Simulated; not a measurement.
# K3Au3Sb2, a composed functional: a self-consistent calculation at fixed positions

Program: an electronic-structure code (development build), plane waves with its own PAW datasets. The cell is a known structure type with other elements put in, at an estimated volume. It was generated, and needn't be a real material.

## Input

Lengths are in Å, energies in eV and positions fractional. Keys for the starting density, mixing and convergence are left out.

```yaml
crystal:
  lattice:
    - [3.115673, 5.396503, 0.0]
    - [-3.115673, 5.396503, 0.0]
    - [-3.115673, 1.798831, 6.992494]
  atoms:
    - { symbol: K, position: [0.5, 0.0, 0.5] }
    - { symbol: K, position: [0.0813, 0.8374, 0.2439] }
    - { symbol: K, position: [0.9187, 0.1626, 0.7561] }
    - { symbol: Au, position: [0.5, 0.5, 0.0] }
    - { symbol: Au, position: [0.0, 0.5, 0.0] }
    - { symbol: Au, position: [0.5, 0.0, 0.0] }
    - { symbol: Sb, position: [0.2471, 0.5058, 0.7413] }
    - { symbol: Sb, position: [0.7529, 0.4942, 0.2587] }
kpoints:
  mp_grid: { grid: [4, 4, 3], shift: [0.0, 0.0, 0.5] }
magnetization:
  spin_polarized: false
scf:
  occupations: { method: fermi_dirac }
  lower_state_search: "off"
hamiltonian:
  pseudopotentials: { kind: paw }
  xc: { exchange: { rpbe: 0.4, slater: 0.6 }, correlation: vwn5 }
basis:
  ecutwfc: 420
```

## Result

- Free energy: -56484.6353 eV per cell, -7060.5794 eV per atom (its zero depends on the PAW datasets)
- Energy extrapolated to zero smearing: -56484.6342 eV per cell
- Valence electrons: 114
- k-points at the start of the run: 17
- Spin: not polarised

Electrons near each atom are the smooth valence density's integral over a sphere (radii in Å: K 1.40, Au 1.40, Sb 1.40). The spheres may overlap, only waves up to 11 Å⁻¹ are summed, and the values aren't ionic charges.

| Atom | Electrons |
|---|---|
| K 1 | 7.80 |
| K 2 | 7.85 |
| K 3 | 7.85 |
| Au 4 | 17.98 |
| Au 5 | 17.98 |
| Au 6 | 17.98 |
| Sb 7 | 13.42 |
| Sb 8 | 13.42 |

Long-wave Fourier components of the smooth valence density, as its integral over the cell times exp(-iG·r), in electrons:

| h k l | d, Å | Re | Im |
|---|---|---|---|
| 0 0 1 | 6.992 | 43.3 | 0.00 |
| 1 0 0 | 5.226 | -10.3 | 0.00 |
| 0 1 1 | 5.226 | -10.3 | 0.00 |
| 1 1 0 | 5.226 | -10.3 | 0.00 |
| 0 1 0 | 4.799 | -25.6 | 0.00 |
| 1 0 -1 | 4.799 | -25.6 | 0.00 |
| 1 1 1 | 4.799 | -25.6 | 0.00 |
| 1 1 -1 | 3.761 | 7.61 | 0.00 |
| 1 0 1 | 3.761 | 7.61 | 0.00 |
| 0 1 2 | 3.761 | 7.61 | 0.00 |
| 0 0 2 | 3.496 | 14.0 | 0.00 |
| 1 0 -2 | 3.312 | -25.3 | 0.00 |
| 0 1 -1 | 3.312 | -25.3 | 0.00 |
| 1 1 2 | 3.312 | -25.3 | 0.00 |

This state isn't known to be the ground state.
